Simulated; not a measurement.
# WSr2O6Co, PBE +U: a self-consistent calculation at fixed positions

Program: an electronic-structure code (development build), plane waves with its own PAW datasets. The cell is strained, with displaced atoms. It was generated, and needn't be a real material.

## Input

Lengths are in Å, energies in eV and positions fractional. Keys for the starting density, mixing and convergence are left out.

```yaml
crystal:
  lattice:
    - [0.032959, 4.093539, 4.257789]
    - [4.156053, 0.184617, 4.106132]
    - [4.212451, 3.99828, 0.128218]
  atoms:
    - { symbol: W, position: [0.999756, 0.99661, 0.97867], spin: 1.0 }
    - { symbol: Sr, position: [0.234485, 0.252862, 0.239462], spin: 0.0 }
    - { symbol: Sr, position: [0.739104, 0.760199, 0.777199], spin: 0.0 }
    - { symbol: O, position: [0.753087, 0.271952, 0.223957], spin: 0.0 }
    - { symbol: O, position: [0.259541, 0.740901, 0.258566], spin: 0.0 }
    - { symbol: O, position: [0.226093, 0.796335, 0.74578], spin: 0.0 }
    - { symbol: O, position: [0.770069, 0.253606, 0.742842], spin: 0.0 }
    - { symbol: O, position: [0.262698, 0.23454, 0.726905], spin: 0.0 }
    - { symbol: O, position: [0.735702, 0.759998, 0.23372], spin: 0.0 }
    - { symbol: Co, position: [0.486493, 0.535241, 0.479682], spin: -3.0 }
kpoints:
  mp_grid: { grid: [4, 4, 4], shift: [0.5, 0.0, 0.0] }
magnetization:
  spin_polarized: true
scf:
  occupations: { method: cold, width: 0.0553 }
hamiltonian:
  pseudopotentials: { kind: paw }
  xc: pbe
  hubbard:
    projectors: all-electron-ortho-atomic
    sites:
      - { species: Co, l: d, u_eff: 1.84 }
      - { species: W, l: d, u_eff: 0.86 }
basis:
  ecutwfc: 420
```

## Result

- Free energy: -26008.7989 eV per cell, -2600.8799 eV per atom (its zero depends on the PAW datasets)
- Energy extrapolated to zero smearing: -26008.7989 eV per cell
- Valence electrons: 87
- k-points at the start of the run: 32
- Spin: collinear
- Total spin moment of the cell: about -3.0 μB

Electrons near each atom are the smooth valence density's integral over a sphere (radii in Å: W 1.40, Sr 1.40, O 0.95, Co 1.39). The spheres may overlap, only waves up to 11 Å⁻¹ are summed, and the values aren't ionic charges. The spin moments are the program's own, from other spheres that don't overlap.

| Atom | Electrons | Spin moment, μB |
|---|---|---|
| W 1 | 13.09 | -0.01 |
| Sr 2 | 7.98 | 0.00 |
| Sr 3 | 8.00 | 0.00 |
| O 4 | 5.62 | -0.05 |
| O 5 | 5.71 | -0.09 |
| O 6 | 5.79 | -0.03 |
| O 7 | 5.75 | -0.03 |
| O 8 | 5.64 | -0.05 |
| O 9 | 5.68 | -0.05 |
| Co 10 | 16.92 | -2.35 |

Long-wave Fourier components of the smooth valence density, as its integral over the cell times exp(-iG·r), in electrons:

| h k l | d, Å | Re | Im |
|---|---|---|---|
| 1 1 1 | 4.843 | -5.62 | 1.52 |
| 1 0 0 | 4.790 | -3.83 | -1.15 |
| 0 0 1 | 4.637 | -2.88 | -0.67 |
| 0 1 0 | 4.552 | -2.63 | 3.13 |
| 0 1 1 | 4.167 | 21.5 | 4.18 |
| 1 1 0 | 4.110 | 21.1 | -4.84 |
| 1 0 1 | 3.946 | 20.8 | 7.82 |
| 2 1 1 | 2.951 | 19.4 | 3.00 |
| 1 0 -1 | 2.936 | 19.3 | 0.30 |
| 1 2 1 | 2.916 | 19.0 | -1.70 |
| 1 1 2 | 2.898 | 18.1 | 5.64 |
| 1 -1 0 | 2.834 | 18.4 | 3.09 |
| 0 1 -1 | 2.753 | 17.0 | -6.61 |
| 1 2 2 | 2.525 | -4.24 | 3.34 |

This state isn't known to be the ground state.
